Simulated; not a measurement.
# Mg3OsC4, a composed functional: a self-consistent calculation at fixed positions

Program: an electronic-structure code (development build), plane waves with its own PAW datasets. The cell is a known structure type with other elements put in, then strained and with its atoms displaced. It was generated, and needn't be a real material.

## Input

Lengths are in Å, energies in eV and positions fractional. Keys for the starting density, mixing and convergence are left out.

```yaml
crystal:
  lattice:
    - [0.046199, 4.255955, -0.000162]
    - [3.175057, 0.034314, 0.002149]
    - [1.606637, 2.145358, -5.954633]
  atoms:
    - { symbol: Mg, position: [0.5189, 0.990713, 0.007226] }
    - { symbol: Mg, position: [0.196994, 0.226023, 0.615877] }
    - { symbol: Mg, position: [0.839434, 0.796974, 0.378603] }
    - { symbol: Os, position: [0.989102, 0.525756, 0.012784] }
    - { symbol: C, position: [0.53331, 0.450305, 0.271719] }
    - { symbol: C, position: [0.198112, 0.390891, 0.263943] }
    - { symbol: C, position: [0.458591, 0.629009, 0.749947] }
    - { symbol: C, position: [0.810442, 0.63127, 0.716528] }
kpoints:
  mp_grid: { grid: [3, 4, 2], shift: [0, 0, 0] }
magnetization:
  spin_polarized: false
scf:
  occupations: { method: fermi_dirac }
hamiltonian:
  pseudopotentials: { kind: paw }
  xc:
    exchange: pbe
    correlation: pbe
    exx: { coeff: 0.253, omega: 0.262 }
basis:
  ecutwfc: 420
```

## Result

The hybrid ran on the mesh above. Its free energy and density were then corrected to a 5×6×3 mesh, by adding the change that a PBE run showed between the two meshes.

- Free energy: -18157.3407 eV per cell, -2269.6676 eV per atom (its zero depends on the PAW datasets)
- Valence electrons: 62
- k-points at the start of the run: 14
- Spin: not polarised

Electrons near each atom are the smooth valence density's integral over a sphere (radii in Å: Mg 1.40, Os 1.40, C 1.06). The spheres may overlap, only waves up to 11 Å⁻¹ are summed, and the values aren't ionic charges.

| Atom | Electrons |
|---|---|
| Mg 1 | 9.78 |
| Mg 2 | 9.67 |
| Mg 3 | 9.84 |
| Os 4 | 15.41 |
| C 5 | 4.19 |
| C 6 | 4.21 |
| C 7 | 4.13 |
| C 8 | 4.14 |

Long-wave Fourier components of the smooth valence density, as its integral over the cell times exp(-iG·r), in electrons:

| h k l | d, Å | Re | Im |
|---|---|---|---|
| 0 0 1 | 5.956 | 7.95 | -1.79 |
| 1 0 1 | 4.007 | 4.28 | 0.46 |
| 1 0 0 | 4.007 | 6.83 | 0.75 |
| 0 1 0 | 3.068 | -6.37 | 2.98 |
| 0 1 1 | 3.066 | 0.55 | 2.71 |
| 0 0 2 | 2.978 | 8.17 | -1.99 |
| 1 0 2 | 2.903 | -6.19 | 1.09 |
| 1 0 -1 | 2.903 | -8.07 | 3.09 |
| 1 1 1 | 2.571 | 2.12 | -0.58 |
| 1 -1 0 | 2.518 | 3.16 | -0.29 |
| 0 1 -1 | 2.481 | -6.26 | 1.42 |
| 0 1 2 | 2.478 | -6.24 | 1.48 |
| 1 1 0 | 2.361 | -22.7 | 2.43 |
| 1 1 2 | 2.360 | -21.9 | 5.25 |

This state isn't known to be the ground state.
